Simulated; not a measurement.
# Ta2V4, r2SCAN: a self-consistent calculation at fixed positions

Program: an electronic-structure code (development build), plane waves with its own PAW datasets. The cell matches entry 1527465 of the Crystallography Open Database, at 1.045 times its volume per atom.

## Input

Lengths are in Å, energies in eV and positions fractional. Keys for the starting density, mixing and convergence are left out.

```yaml
crystal:
  lattice:
    - [0.0, 3.633084, 3.633084]
    - [3.633084, 0.0, 3.633084]
    - [3.633084, 3.633084, 0.0]
  atoms:
    - { symbol: Ta, position: [0.0, 0.0, 0.0] }
    - { symbol: Ta, position: [0.25, 0.25, 0.25] }
    - { symbol: V, position: [0.625, 0.625, 0.625] }
    - { symbol: V, position: [0.125, 0.625, 0.625] }
    - { symbol: V, position: [0.625, 0.625, 0.125] }
    - { symbol: V, position: [0.625, 0.125, 0.625] }
kpoints:
  mp_grid: { grid: [4, 4, 4], shift: [0.0, 0.0, 0.0] }
magnetization:
  spin_polarized: false
scf:
  occupations: { method: fermi_dirac }
  lower_state_search: "off"
hamiltonian:
  pseudopotentials: { kind: paw }
  xc: r2scan
basis:
  ecutwfc: 500
```

## Result

- Free energy: -31557.4967 eV per cell, -5259.5828 eV per atom (its zero depends on the PAW datasets)
- Energy extrapolated to zero smearing: -31557.3628 eV per cell
- Valence electrons: 78
- k-points at the start of the run: 8
- Spin: not polarised

Electrons near each atom are the smooth valence density's integral over a sphere (radii in Å: Ta 1.40, V 1.40). The spheres may overlap, only waves up to 11 Å⁻¹ are summed, and the values aren't ionic charges.

| Atom | Electrons |
|---|---|
| Ta 1 | 11.00 |
| Ta 2 | 11.00 |
| V 3 | 12.45 |
| V 4 | 12.45 |
| V 5 | 12.45 |
| V 6 | 12.45 |

Long-wave Fourier components of the smooth valence density, as its integral over the cell times exp(-iG·r), in electrons:

| h k l | d, Å | Re | Im |
|---|---|---|---|
| 0 0 1 | 4.195 | -5.43 | 5.43 |
| 0 1 0 | 4.195 | -5.43 | 5.43 |
| 1 0 0 | 4.195 | -5.43 | 5.43 |
| 1 1 1 | 4.195 | -5.43 | -5.43 |
| 0 1 -1 | 2.569 | 10.5 | 0.00 |
| 1 0 -1 | 2.569 | 10.5 | 0.00 |
| 1 1 2 | 2.569 | 10.5 | 0.00 |
| 1 -1 0 | 2.569 | 10.5 | 0.00 |
| 1 2 1 | 2.569 | 10.5 | 0.00 |
| 2 1 1 | 2.569 | 10.5 | 0.00 |
| 0 1 2 | 2.191 | 12.9 | 12.9 |
| 0 2 1 | 2.191 | 12.9 | 12.9 |
| 1 0 2 | 2.191 | 12.9 | 12.9 |
| 1 1 -1 | 2.191 | 12.9 | -12.9 |

This state isn't known to be the ground state.
